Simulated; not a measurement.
# ThSe, r2SCAN: a self-consistent calculation at fixed positions

Program: an electronic-structure code (development build), plane waves with its own PAW datasets. The cell is strained, with displaced atoms. It was generated, and needn't be a real material.

## Input

Lengths are in Å, energies in eV and positions fractional. Keys for the starting density, mixing and convergence are left out.

```yaml
crystal:
  lattice:
    - [0.016233, 2.949855, 2.977996]
    - [2.904906, 0.017221, 2.977009]
    - [2.878275, 2.922236, 0.043852]
  atoms:
    - { symbol: Th, position: [0.000167, 0.999366, 0.017448] }
    - { symbol: Se, position: [0.521704, 0.49355, 0.479852] }
kpoints:
  mp_grid: { grid: [5, 5, 5], shift: [0.0, 0.5, 0.5] }
magnetization:
  spin_polarized: false
scf:
  occupations: { method: fermi_dirac }
  lower_state_search: "off"
hamiltonian:
  pseudopotentials: { kind: paw }
  xc: r2scan
basis:
  ecutwfc: 500
```

## Result

- Free energy: -18726.0105 eV per cell, -9363.0053 eV per atom (its zero depends on the PAW datasets)
- Energy extrapolated to zero smearing: -18725.9976 eV per cell
- Valence electrons: 28
- k-points at the start of the run: 63
- Spin: not polarised

Electrons near each atom are the smooth valence density's integral over a sphere (radii in Å: Th 1.40, Se 1.40). The spheres may overlap, only waves up to 11 Å⁻¹ are summed, and the values aren't ionic charges.

| Atom | Electrons |
|---|---|
| Th 1 | 8.63 |
| Se 2 | 15.43 |

Long-wave Fourier components of the smooth valence density, as the integral over the cell of the density times exp(-iG·r), in electrons:

| h k l | d, Å | Re | Im |
|---|---|---|---|
| 1 1 1 | 3.403 | -6.99 | -0.89 |
| 1 0 0 | 3.378 | -6.88 | 1.60 |
| 0 1 0 | 3.377 | -6.97 | -0.46 |
| 0 0 1 | 3.336 | -6.94 | -2.00 |
| 1 1 0 | 2.955 | 14.4 | -1.02 |
| 1 0 1 | 2.927 | 14.3 | -0.51 |
| 0 1 1 | 2.883 | 13.9 | 1.39 |
| 2 1 1 | 2.096 | 9.42 | -1.00 |
| 1 2 1 | 2.079 | 9.34 | 0.46 |
| 0 1 -1 | 2.064 | 9.23 | -0.56 |
| 1 -1 0 | 2.058 | 9.10 | -1.43 |
| 1 1 2 | 2.050 | 9.05 | 1.01 |
| 1 0 -1 | 2.049 | 8.89 | -1.96 |
| 2 2 1 | 1.791 | -6.38 | 0.36 |

This state isn't known to be the ground state.
